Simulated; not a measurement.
# PaNa3F8, LDA: a self-consistent calculation at fixed positions

Program: an electronic-structure code (development build), plane waves with its own PAW datasets. The cell is disordered. It was generated, and needn't be a real material.

## Input

Lengths are in Å, energies in eV and positions fractional. Keys for the starting density, mixing and convergence are left out.

```yaml
crystal:
  lattice:
    - [5.185316, -0.759677, 0.580138]
    - [0.006284, 6.006161, 0.261852]
    - [1.62009, -0.169263, 5.478]
  atoms:
    - { symbol: Pa, position: [0.862407, 0.72964, 0.320791] }
    - { symbol: Na, position: [0.929564, 0.202722, 0.007212] }
    - { symbol: Na, position: [0.253536, 0.890202, 0.617759] }
    - { symbol: Na, position: [0.752009, 0.219662, 0.574494] }
    - { symbol: F, position: [0.178133, 0.433383, 0.625201] }
    - { symbol: F, position: [0.78693, 0.778206, 0.90381] }
    - { symbol: F, position: [0.157437, 0.575136, 0.897837] }
    - { symbol: F, position: [0.198568, 0.120482, 0.237234] }
    - { symbol: F, position: [0.470794, 0.205781, 0.318347] }
    - { symbol: F, position: [0.427228, 0.473696, 0.31636] }
    - { symbol: F, position: [0.677043, 0.505588, 0.023255] }
    - { symbol: F, position: [0.89618, 0.56064, 0.724727] }
kpoints:
  mp_grid: { grid: [4, 3, 4], shift: [0.5, 0.0, 0.0] }
magnetization:
  spin_polarized: false
scf:
  occupations: { method: fermi_dirac, width: 0.1221 }
  lower_state_search: "off"
hamiltonian:
  pseudopotentials: { kind: paw }
  xc: lda
basis:
  ecutwfc: 420
```

## Result

- Free energy: -24012.6995 eV per cell, -2001.0583 eV per atom (its zero depends on the PAW datasets)
- Energy extrapolated to zero smearing: -24012.4187 eV per cell
- Valence electrons: 96
- k-points at the start of the run: 24
- Spin: not polarised

Electrons near each atom are the smooth valence density's integral over a sphere (radii in Å: Pa 1.40, Na 1.40, F 0.96). The spheres may overlap, only waves up to 11 Å⁻¹ are summed, and the values aren't ionic charges.

| Atom | Electrons |
|---|---|
| Pa 1 | 9.55 |
| Na 2 | 8.41 |
| Na 3 | 8.38 |
| Na 4 | 8.32 |
| F 5 | 6.70 |
| F 6 | 6.73 |
| F 7 | 6.68 |
| F 8 | 6.64 |
| F 9 | 6.73 |
| F 10 | 6.66 |
| F 11 | 6.73 |
| F 12 | 6.78 |

Long-wave Fourier components of the smooth valence density, as its integral over the cell times exp(-iG·r), in electrons:

| h k l | d, Å | Re | Im |
|---|---|---|---|
| 0 1 0 | 5.939 | -14.4 | -3.55 |
| 0 0 1 | 5.252 | -2.08 | -0.24 |
| 1 0 0 | 4.800 | 12.2 | 4.19 |
| 1 0 1 | 4.546 | 6.73 | 24.4 |
| 0 1 1 | 4.084 | -15.6 | -2.46 |
| 1 -1 0 | 4.053 | 2.63 | -10.8 |
| 0 1 -1 | 3.800 | 4.68 | 11.1 |
| 1 -1 1 | 3.766 | 0.10 | -16.2 |
| 1 1 0 | 3.478 | -3.00 | 2.27 |
| 1 1 1 | 3.471 | -0.30 | -10.1 |
| 1 0 -1 | 3.003 | 10.3 | -3.67 |
| 0 2 0 | 2.969 | -3.28 | -9.96 |
| 1 -1 -1 | 2.843 | 16.0 | 26.0 |
| 1 0 2 | 2.818 | -0.86 | 7.99 |

This state isn't known to be the ground state.
